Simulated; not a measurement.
# Cr2O8V2, PBE +U: a self-consistent calculation at fixed positions

Program: an electronic-structure code (development build), plane waves with its own PAW datasets. The cell matches entry 1537316 of the Crystallography Open Database, at 0.985 times its volume per atom.

## Input

Lengths are in Å, energies in eV and positions fractional. Keys for the starting density, mixing and convergence are left out.

```yaml
crystal:
  lattice:
    - [2.7697884, 4.08305014, 0.0]
    - [2.7697884, -4.08305014, 0.0]
    - [0.0, 0.0, -5.94648896]
  atoms:
    - { symbol: Cr, position: [0.0, 0.0, 0.0], spin: 3.0 }
    - { symbol: Cr, position: [0.0, 0.0, 0.5], spin: -3.0 }
    - { symbol: O, position: [0.241, 0.759, 0.974] }
    - { symbol: O, position: [0.759, 0.241, 0.474] }
    - { symbol: O, position: [0.759, 0.241, 0.026] }
    - { symbol: O, position: [0.241, 0.759, 0.526] }
    - { symbol: O, position: [0.726, 0.776, 0.75] }
    - { symbol: O, position: [0.274, 0.224, 0.25] }
    - { symbol: O, position: [0.776, 0.726, 0.25] }
    - { symbol: O, position: [0.224, 0.274, 0.75] }
    - { symbol: V, position: [0.355, 0.645, 0.75], spin: 2.0 }
    - { symbol: V, position: [0.645, 0.355, 0.25], spin: -2.0 }
kpoints:
  mp_grid: { grid: [4, 4, 3], shift: [0.0, 0.0, 0.0] }
magnetization:
  spin_polarized: true
scf:
  occupations: { method: fermi_dirac }
hamiltonian:
  pseudopotentials: { kind: paw }
  xc: pbe
  hubbard:
    projectors: all-electron-ortho-atomic
    sites:
      - { species: Cr, l: d, u: 2.75, j: 0.98 }
      - { species: V, l: d, u: 5.33, j: 0.59 }
basis:
  ecutwfc: 420
```

## Result

- Free energy: -17113.7116 eV per cell, -1426.1426 eV per atom (its zero depends on the PAW datasets)
- Energy extrapolated to zero smearing: -17113.7116 eV per cell
- Valence electrons: 102
- k-points at the start of the run: 17
- Spin: collinear
- Total spin moment of the cell: about 0.0 μB

Electrons near each atom are the smooth valence density's integral over a sphere (radii in Å: Cr 1.40, O 0.95, V 1.40). The spheres may overlap, only waves up to 11 Å⁻¹ are summed, and the values aren't ionic charges. The spin moments are the program's own, from other spheres that don't overlap.

| Atom | Electrons | Spin moment, μB |
|---|---|---|
| Cr 1 | 13.76 | 2.32 |
| Cr 2 | 13.76 | -2.32 |
| O 3 | 5.81 | -0.01 |
| O 4 | 5.81 | 0.01 |
| O 5 | 5.81 | -0.01 |
| O 6 | 5.81 | 0.01 |
| O 7 | 5.82 | 0.00 |
| O 8 | 5.82 | 0.00 |
| O 9 | 5.82 | 0.00 |
| O 10 | 5.82 | 0.00 |
| V 11 | 15.50 | 0.00 |
| V 12 | 15.50 | 0.00 |

Long-wave Fourier components of the smooth valence density, as its integral over the cell times exp(-iG·r), in electrons:

| h k l | d, Å | Re | Im |
|---|---|---|---|
| 0 1 0 | 4.584 | 11.4 | 0.00 |
| 1 0 0 | 4.584 | 11.4 | 0.00 |
| 1 -1 0 | 4.083 | 15.7 | 0.00 |
| 0 1 1 | 3.631 | -17.6 | 0.00 |
| 0 1 -1 | 3.631 | 17.6 | 0.00 |
| 1 0 1 | 3.631 | 17.6 | 0.00 |
| 1 0 -1 | 3.631 | -17.6 | 0.00 |
| 1 -1 1 | 3.366 | -22.4 | 0.00 |
| 1 -1 -1 | 3.366 | 22.4 | 0.00 |
| 0 0 2 | 2.973 | 1.06 | 0.00 |
| 1 1 0 | 2.770 | 32.7 | 0.00 |
| 0 1 2 | 2.494 | 25.7 | 0.00 |
| 0 1 -2 | 2.494 | 25.7 | 0.00 |
| 1 0 2 | 2.494 | 25.7 | 0.00 |

This state isn't known to be the ground state.
